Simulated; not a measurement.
# S2Sn4N4, PBE: a self-consistent calculation at fixed positions

Program: an electronic-structure code (development build), plane waves with its own PAW datasets. The cell is a known structure type with other elements put in, then strained and with its atoms displaced. It was generated, and needn't be a real material.

## Input

Lengths are in Å, energies in eV and positions fractional. Keys for the starting density, mixing and convergence are left out.

```yaml
crystal:
  lattice:
    - [5.393604, 3.317787, -0.046182]
    - [5.285266, -3.141988, 0.066275]
    - [-0.010956, 0.099504, -5.555632]
  atoms:
    - { symbol: S, position: [0.217468, 0.775638, 0.756273] }
    - { symbol: S, position: [0.801384, 0.20153, 0.287106] }
    - { symbol: Sn, position: [0.328819, 0.027764, 0.723175] }
    - { symbol: Sn, position: [0.680483, 0.966478, 0.209709] }
    - { symbol: Sn, position: [0.977591, 0.671508, 0.704845] }
    - { symbol: Sn, position: [0.033965, 0.331324, 0.186676] }
    - { symbol: "N", position: [0.344366, 0.083852, 0.356398] }
    - { symbol: "N", position: [0.670078, 0.917483, 0.862353] }
    - { symbol: "N", position: [0.912174, 0.643965, 0.371107] }
    - { symbol: "N", position: [0.094985, 0.348668, 0.863375] }
kpoints:
  mp_grid: { grid: [3, 4, 3], shift: [0.5, 0.0, 0.5] }
magnetization:
  spin_polarized: false
scf:
  occupations: { method: fermi_dirac }
  lower_state_search: "off"
hamiltonian:
  pseudopotentials: { kind: paw }
  xc: pbe
basis:
  ecutwfc: 420
```

## Result

- Free energy: -27425.5898 eV per cell, -2742.5590 eV per atom (its zero depends on the PAW datasets)
- Energy extrapolated to zero smearing: -27425.5898 eV per cell
- Valence electrons: 88
- k-points at the start of the run: 19
- Spin: not polarised

Electrons near each atom are the smooth valence density's integral over a sphere (radii in Å: S 1.32, Sn 1.40, N 1.02). The spheres may overlap, only waves up to 11 Å⁻¹ are summed, and the values aren't ionic charges.

| Atom | Electrons |
|---|---|
| S 1 | 6.37 |
| S 2 | 6.19 |
| Sn 3 | 13.04 |
| Sn 4 | 13.19 |
| Sn 5 | 13.40 |
| Sn 6 | 13.30 |
| N 7 | 4.92 |
| N 8 | 5.02 |
| N 9 | 5.10 |
| N 10 | 5.20 |

Long-wave Fourier components of the smooth valence density, as its integral over the cell times exp(-iG·r), in electrons:

| h k l | d, Å | Re | Im |
|---|---|---|---|
| 1 0 0 | 5.606 | 17.7 | -0.61 |
| 0 0 1 | 5.553 | 1.16 | 0.72 |
| 0 1 0 | 5.443 | 16.0 | 0.48 |
| 1 1 0 | 5.337 | -34.9 | 1.31 |
| 1 0 1 | 4.002 | 19.5 | 2.85 |
| 0 1 -1 | 3.951 | 18.3 | -5.45 |
| 1 0 -1 | 3.891 | -18.3 | 3.12 |
| 1 1 -1 | 3.857 | -1.48 | -1.48 |
| 1 1 1 | 3.839 | -2.25 | -0.78 |
| 0 1 1 | 3.826 | -17.3 | -6.06 |
| 1 -1 0 | 3.227 | -16.1 | 1.12 |
| 2 1 0 | 3.161 | -25.0 | 1.36 |
| 1 2 0 | 3.073 | -22.5 | 0.80 |
| 1 -1 1 | 2.834 | 21.0 | 15.5 |

This state isn't known to be the ground state.
